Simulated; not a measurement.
# Sc2Mn4, r2SCAN: a self-consistent calculation at fixed positions

Program: an electronic-structure code (development build), plane waves with its own PAW datasets. The cell is a known structure type with other elements put in, then strained and with its atoms displaced. It was generated, and needn't be a real material.

## Input

Lengths are in Å, energies in eV and positions fractional. Keys for the starting density, mixing and convergence are left out.

```yaml
crystal:
  lattice:
    - [-0.001547, 3.539759, 3.542592]
    - [3.53655, 0.001409, 3.539636]
    - [3.5334, 3.533653, 0.004559]
  atoms:
    - { symbol: Sc, position: [0.001626, 0.982269, 0.003165] }
    - { symbol: Sc, position: [0.210645, 0.280826, 0.253146] }
    - { symbol: Mn, position: [0.640785, 0.630204, 0.613994] }
    - { symbol: Mn, position: [0.102749, 0.647519, 0.637698] }
    - { symbol: Mn, position: [0.610695, 0.630905, 0.117568] }
    - { symbol: Mn, position: [0.627935, 0.092636, 0.634013] }
kpoints:
  mp_grid: { grid: [5, 5, 5], shift: [0.5, 0.5, 0.5] }
magnetization:
  spin_polarized: false
scf:
  occupations: { method: gaussian, width: 0.1649 }
  lower_state_search: "off"
hamiltonian:
  pseudopotentials: { kind: paw }
  xc: r2scan
basis:
  ecutwfc: 500
```

## Result

- Free energy: -19895.3442 eV per cell, -3315.8907 eV per atom (its zero depends on the PAW datasets)
- Energy extrapolated to zero smearing: -19895.2963 eV per cell
- Valence electrons: 82
- k-points at the start of the run: 63
- Spin: not polarised

Electrons near each atom are the smooth valence density's integral over a sphere (radii in Å: Sc 1.40, Mn 1.40). The spheres may overlap, only waves up to 11 Å⁻¹ are summed, and the values aren't ionic charges.

| Atom | Electrons |
|---|---|
| Sc 1 | 9.67 |
| Sc 2 | 9.65 |
| Mn 3 | 14.86 |
| Mn 4 | 14.88 |
| Mn 5 | 14.84 |
| Mn 6 | 14.88 |

Long-wave Fourier components of the smooth valence density, as its integral over the cell times exp(-iG·r), in electrons:

| h k l | d, Å | Re | Im |
|---|---|---|---|
| 1 0 0 | 4.088 | -5.92 | 10.9 |
| 1 1 1 | 4.086 | -7.68 | -10.3 |
| 0 1 0 | 4.083 | -7.40 | 14.0 |
| 0 0 1 | 4.079 | -8.43 | 10.1 |
| 1 1 0 | 3.539 | -3.02 | 0.26 |
| 1 0 1 | 3.536 | -3.28 | -1.93 |
| 0 1 1 | 3.536 | -3.76 | 2.34 |
| 2 1 1 | 2.504 | 10.3 | 5.48 |
| 1 -1 0 | 2.502 | 10.5 | 1.67 |
| 1 2 1 | 2.502 | 10.7 | -3.40 |
| 1 0 -1 | 2.501 | 10.5 | -2.12 |
| 0 1 -1 | 2.499 | 10.7 | -3.32 |
| 1 1 2 | 2.499 | 10.5 | -1.78 |
| 2 2 1 | 2.135 | 14.9 | -15.1 |

This state isn't known to be the ground state.
